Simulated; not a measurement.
# Si2Ga2Nd, PBE: a self-consistent calculation at fixed positions

Program: an electronic-structure code (development build), plane waves with its own PAW datasets. The cell is a known structure type with other elements put in, then strained and with its atoms displaced. It was generated, and needn't be a real material.

## Input

Lengths are in Å, energies in eV and positions fractional. Keys for the starting density, mixing and convergence are left out.

```yaml
crystal:
  lattice:
    - [0.004616, 4.23933, -0.001757]
    - [4.242126, 0.004616, 0.00238]
    - [2.120548, 2.124057, -5.020939]
  atoms:
    - { symbol: Si, position: [0.362236, 0.39098, 0.240259] }
    - { symbol: Si, position: [0.638473, 0.633661, 0.742057] }
    - { symbol: Ga, position: [0.773282, 0.28304, 0.47273] }
    - { symbol: Ga, position: [0.248669, 0.780182, 0.493707] }
    - { symbol: Nd, position: [0.018351, 0.024588, 0.998841] }
kpoints:
  mp_grid: { grid: [5, 5, 4], shift: [0.0, 0.5, 0.0] }
magnetization:
  spin_polarized: false
scf:
  occupations: { method: fermi_dirac }
  lower_state_search: "off"
hamiltonian:
  pseudopotentials: { kind: paw }
  xc: pbe
basis:
  ecutwfc: 420
```

## Result

- Free energy: -16168.1883 eV per cell, -3233.6377 eV per atom (its zero depends on the PAW datasets)
- Energy extrapolated to zero smearing: -16167.9037 eV per cell
- Valence electrons: 48
- k-points at the start of the run: 51
- Spin: not polarised

Electrons near each atom are the smooth valence density's integral over a sphere (radii in Å: Si 1.40, Ga 1.40, Nd 1.40). The spheres may overlap, only waves up to 11 Å⁻¹ are summed, and the values aren't ionic charges.

| Atom | Electrons |
|---|---|
| Si 1 | 3.63 |
| Si 2 | 3.55 |
| Ga 3 | 12.39 |
| Ga 4 | 12.37 |
| Nd 5 | 11.58 |

Long-wave Fourier components of the smooth valence density, as its integral over the cell times exp(-iG·r), in electrons:

| h k l | d, Å | Re | Im |
|---|---|---|---|
| 0 0 1 | 5.021 | -11.9 | -2.29 |
| 0 1 0 | 3.909 | 5.59 | -1.09 |
| 1 0 1 | 3.907 | 5.40 | -1.12 |
| 0 1 1 | 3.906 | 4.72 | -1.11 |
| 1 0 0 | 3.904 | 7.70 | -1.12 |
| 1 1 1 | 3.002 | -9.50 | 1.19 |
| 1 -1 0 | 2.995 | -9.35 | -1.94 |
| 0 1 -1 | 2.629 | 7.51 | -1.37 |
| 1 0 2 | 2.628 | 5.35 | -0.58 |
| 0 1 2 | 2.626 | 8.41 | -0.70 |
| 1 0 -1 | 2.626 | 4.06 | -0.30 |
| 1 1 0 | 2.577 | 20.9 | -5.77 |
| 1 1 2 | 2.576 | 21.7 | -2.28 |
| 1 -1 1 | 2.574 | 21.5 | 4.12 |

This state isn't known to be the ground state.
